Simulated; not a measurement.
# LuRu2Ge2, PBE: a self-consistent calculation at fixed positions

Program: an electronic-structure code (development build), plane waves with its own PAW datasets. The cell is a known structure type with other elements put in, then strained and with its atoms displaced. It was generated, and needn't be a real material.

## Input

Lengths are in Å, energies in eV and positions fractional. Keys for the starting density, mixing and convergence are left out.

```yaml
crystal:
  lattice:
    - [-0.013174, 4.259296, -0.018315]
    - [4.231017, -0.013174, 0.006928]
    - [2.10103, 2.143923, -4.838537]
  atoms:
    - { symbol: Lu, position: [0.992714, 0.997155, 0.997499] }
    - { symbol: Ru, position: [0.76288, 0.242154, 0.515619] }
    - { symbol: Ru, position: [0.267557, 0.770337, 0.4955] }
    - { symbol: Ge, position: [0.280899, 0.280267, 0.441369] }
    - { symbol: Ge, position: [0.715934, 0.726412, 0.545071] }
kpoints:
  mp_grid: { grid: [5, 5, 4], shift: [0.5, 0.0, 0.0] }
magnetization:
  spin_polarized: false
scf:
  occupations: { method: fermi_dirac }
  lower_state_search: "off"
hamiltonian:
  pseudopotentials: { kind: paw }
  xc: pbe
basis:
  ecutwfc: 420
```

## Result

- Free energy: -35073.4171 eV per cell, -7014.6834 eV per atom (its zero depends on the PAW datasets)
- Energy extrapolated to zero smearing: -35073.3448 eV per cell
- Valence electrons: 85
- k-points at the start of the run: 51
- Spin: not polarised

Electrons near each atom are the smooth valence density's integral over a sphere (radii in Å: Lu 1.40, Ru 1.40, Ge 1.40). The spheres may overlap, only waves up to 11 Å⁻¹ are summed, and the values aren't ionic charges.

| Atom | Electrons |
|---|---|
| Lu 1 | 22.92 |
| Ru 2 | 16.33 |
| Ru 3 | 16.38 |
| Ge 4 | 14.81 |
| Ge 5 | 14.91 |

Long-wave Fourier components of the smooth valence density, as its integral over the cell times exp(-iG·r), in electrons:

| h k l | d, Å | Re | Im |
|---|---|---|---|
| 0 0 1 | 4.833 | -27.5 | 0.28 |
| 1 0 1 | 3.910 | 15.7 | 1.21 |
| 1 0 0 | 3.885 | 14.6 | 0.88 |
| 0 1 0 | 3.881 | 17.9 | 0.34 |
| 0 1 1 | 3.871 | 15.4 | 0.62 |
| 1 -1 0 | 3.011 | 17.0 | 2.22 |
| 1 1 1 | 2.992 | 17.1 | 5.37 |
| 1 0 2 | 2.580 | 24.8 | 1.60 |
| 0 1 -1 | 2.567 | 21.2 | -0.48 |
| 1 -1 1 | 2.565 | 15.1 | -2.07 |
| 0 1 2 | 2.559 | 22.9 | 1.34 |
| 1 0 -1 | 2.559 | 25.5 | 0.09 |
| 1 1 2 | 2.548 | 14.7 | -3.17 |
| 1 -1 -1 | 2.546 | 15.5 | -0.01 |

This state isn't known to be the ground state.
